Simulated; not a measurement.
# In2LaAg3, PBE with spin-orbit coupling: a self-consistent calculation at fixed positions

Program: an electronic-structure code (development build), plane waves with its own PAW datasets. The cell is a known structure type with other elements put in, then strained and with its atoms displaced. It was generated, and needn't be a real material.

## Input

Lengths are in Å, energies in eV and positions fractional. Keys for the starting density, mixing and convergence are left out.

```yaml
crystal:
  lattice:
    - [2.896917, 4.957288, 0.002116]
    - [-2.919647, 4.97041, 0.038659]
    - [-0.029687, 0.019125, 4.555725]
  atoms:
    - { symbol: In, position: [0.333955, 0.340806, 0.972013] }
    - { symbol: In, position: [0.639983, 0.689314, 0.012852] }
    - { symbol: La, position: [0.980935, 0.030857, 0.994983] }
    - { symbol: Ag, position: [0.498697, 0.496314, 0.503759] }
    - { symbol: Ag, position: [0.508935, 0.009203, 0.500973] }
    - { symbol: Ag, position: [0.006483, 0.488316, 0.489039] }
kpoints:
  mp_grid: { grid: [4, 4, 4], shift: [0.5, 0.5, 0.5] }
magnetization:
  noncollinear: true
  spin_orbit: true
scf:
  occupations: { method: fermi_dirac }
hamiltonian:
  pseudopotentials: { kind: paw_fr }
  xc: pbe
basis:
  ecutwfc: 420
```

## Result

- Free energy: -40234.6479 eV per cell, -6705.7747 eV per atom (its zero depends on the PAW datasets)
- Energy extrapolated to zero smearing: -40234.5874 eV per cell
- Valence electrons: 94
- k-points at the start of the run: 32
- Spin: spinor wavefunctions, with every site's spin moment under 0.01 μB

Electrons near each atom are the smooth valence density's integral over a sphere (radii in Å: In 1.40, La 1.40, Ag 1.40). The spheres may overlap, only waves up to 11 Å⁻¹ are summed, and the values aren't ionic charges.

| Atom | Electrons |
|---|---|
| In 1 | 11.64 |
| In 2 | 11.59 |
| La 3 | 8.17 |
| Ag 4 | 18.19 |
| Ag 5 | 18.17 |
| Ag 6 | 18.14 |

Long-wave Fourier components of the smooth valence density, as its integral over the cell times exp(-iG·r), in electrons:

| h k l | d, Å | Re | Im |
|---|---|---|---|
| 0 1 0 | 5.028 | -18.6 | -3.03 |
| 1 0 0 | 5.009 | -20.9 | 0.02 |
| 1 1 0 | 4.964 | -18.5 | 1.40 |
| 0 0 1 | 4.555 | -20.7 | 0.54 |
| 0 1 1 | 3.402 | 12.6 | 2.30 |
| 1 0 -1 | 3.381 | 7.24 | 1.29 |
| 1 1 1 | 3.370 | 8.62 | -0.90 |
| 1 0 1 | 3.359 | 10.6 | -1.73 |
| 0 1 -1 | 3.351 | 8.84 | 1.68 |
| 1 1 -1 | 3.342 | 12.4 | -2.86 |
| 1 -1 0 | 2.908 | 5.52 | 4.91 |
| 1 2 0 | 2.882 | 5.84 | 0.19 |
| 2 1 0 | 2.871 | 5.51 | -1.28 |
| 0 2 0 | 2.514 | 27.7 | 1.18 |

This state isn't known to be the ground state.
